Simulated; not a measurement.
# HgLu, r2SCAN: a self-consistent calculation at fixed positions

Program: an electronic-structure code (development build), plane waves with its own PAW datasets. The cell is strained, with displaced atoms. It was generated, and needn't be a real material.

## Input

Lengths are in Å, energies in eV and positions fractional. Keys for the starting density, mixing and convergence are left out.

```yaml
crystal:
  lattice:
    - [3.694585, 0.000977, 0.028339]
    - [0.000977, 3.610743, 0.025338]
    - [0.028339, 0.025338, 3.601054]
  atoms:
    - { symbol: Hg, position: [0.041916, 0.012226, 0.987501] }
    - { symbol: Lu, position: [0.44197, 0.515054, 0.506752] }
kpoints:
  mp_grid: { grid: [5, 5, 5], shift: [0.0, 0.0, 0.5] }
magnetization:
  spin_polarized: false
scf:
  occupations: { method: fermi_dirac }
  lower_state_search: "off"
hamiltonian:
  pseudopotentials: { kind: paw }
  xc: r2scan
basis:
  ecutwfc: 500
```

## Result

- Free energy: -28572.3964 eV per cell, -14286.1982 eV per atom (its zero depends on the PAW datasets)
- Energy extrapolated to zero smearing: -28572.3760 eV per cell
- Valence electrons: 45
- k-points at the start of the run: 63
- Spin: not polarised

Electrons near each atom are the smooth valence density's integral over a sphere (radii in Å: Hg 1.40, Lu 1.40). The spheres may overlap, only waves up to 11 Å⁻¹ are summed, and the values aren't ionic charges.

| Atom | Electrons |
|---|---|
| Hg 1 | 18.78 |
| Lu 2 | 22.80 |

Long-wave Fourier components of the smooth valence density, as its integral over the cell times exp(-iG·r), in electrons:

| h k l | d, Å | Re | Im |
|---|---|---|---|
| 1 0 0 | 3.694 | -3.73 | -10.6 |
| 0 1 0 | 3.611 | -4.46 | 0.68 |
| 0 0 1 | 3.600 | -4.56 | 1.93 |
| 1 0 1 | 2.599 | 25.5 | 2.94 |
| 1 1 0 | 2.583 | 25.2 | 0.52 |
| 1 -1 0 | 2.582 | 24.6 | 4.87 |
| 0 1 1 | 2.567 | 26.1 | -2.09 |
| 1 0 -1 | 2.559 | 24.3 | 2.52 |
| 0 1 -1 | 2.532 | 25.8 | -2.44 |
| 1 1 1 | 2.120 | -4.96 | -5.19 |
| 1 -1 1 | 2.099 | -3.93 | -6.26 |
| 1 -1 -1 | 2.097 | -3.68 | -8.54 |
| 1 1 -1 | 2.078 | -5.09 | -7.34 |
| 2 0 0 | 1.847 | 14.4 | 4.29 |

This state isn't known to be the ground state.
